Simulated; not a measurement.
# IrZr2F5, HSE06: a self-consistent calculation at fixed positions

Program: an electronic-structure code (development build), plane waves with its own PAW datasets. The cell is a crystal's, with a point defect. It was generated, and needn't be a real material.

## Input

Lengths are in Å, energies in eV and positions fractional. Keys for the starting density, mixing and convergence are left out.

```yaml
crystal:
  lattice:
    - [2.596628, 4.555193, -0.036341]
    - [-2.590699, 4.55177, -0.023761]
    - [-0.010099, -0.027856, 4.195464]
  atoms:
    - { symbol: Ir, position: [0.0109, 0.994576, 0.505572] }
    - { symbol: Zr, position: [0.672404, 0.666951, 0.205526] }
    - { symbol: Zr, position: [0.331283, 0.335837, 0.805705] }
    - { symbol: F, position: [0.151973, 0.16091, 0.283051] }
    - { symbol: F, position: [0.686646, 0.161192, 0.278464] }
    - { symbol: F, position: [0.312939, 0.847925, 0.710353] }
    - { symbol: F, position: [0.840088, 0.853144, 0.722765] }
    - { symbol: F, position: [0.845724, 0.309551, 0.728909] }
kpoints:
  mp_grid: { grid: [2, 2, 3], shift: [0, 0, 0] }
magnetization:
  spin_polarized: false
scf:
  occupations: { method: fermi_dirac }
hamiltonian:
  pseudopotentials: { kind: paw }
  xc: hse06
basis:
  ecutwfc: 420
```

## Result

The hybrid ran on the mesh above. Its free energy and density were then corrected to a 4×4×4 mesh, by adding the change that a PBE run showed between the two meshes.

- Free energy: -24334.4227 eV per cell, -3041.8028 eV per atom (its zero depends on the PAW datasets)
- Valence electrons: 76
- k-points at the start of the run: 8
- Spin: not polarised

Electrons near each atom are the smooth valence density's integral over a sphere (radii in Å: Ir 1.40, Zr 1.40, F 0.96). The spheres may overlap, only waves up to 11 Å⁻¹ are summed, and the values aren't ionic charges.

| Atom | Electrons |
|---|---|
| Ir 1 | 20.17 |
| Zr 2 | 9.83 |
| Zr 3 | 9.85 |
| F 4 | 7.03 |
| F 5 | 6.99 |
| F 6 | 7.19 |
| F 7 | 7.03 |
| F 8 | 7.02 |

Long-wave Fourier components of the smooth valence density, as its integral over the cell times exp(-iG·r), in electrons:

| h k l | d, Å | Re | Im |
|---|---|---|---|
| 1 1 0 | 4.553 | 10.5 | -5.30 |
| 1 0 0 | 4.510 | 10.8 | 4.27 |
| 0 1 0 | 4.505 | 16.2 | -5.57 |
| 0 0 1 | 4.195 | -13.2 | 5.99 |
| 1 1 -1 | 3.106 | -6.79 | -1.63 |
| 1 0 -1 | 3.088 | -19.2 | -2.85 |
| 0 1 -1 | 3.074 | -11.7 | 0.83 |
| 0 1 1 | 3.067 | -17.0 | -0.96 |
| 1 1 1 | 3.065 | -19.3 | 5.24 |
| 1 0 1 | 3.055 | -6.20 | 3.37 |
| 2 1 0 | 2.621 | 3.86 | -1.02 |
| 1 2 0 | 2.618 | 13.8 | -1.34 |
| 1 -1 0 | 2.594 | 13.5 | 0.65 |
| 2 2 0 | 2.277 | -8.22 | -4.14 |

This state isn't known to be the ground state.
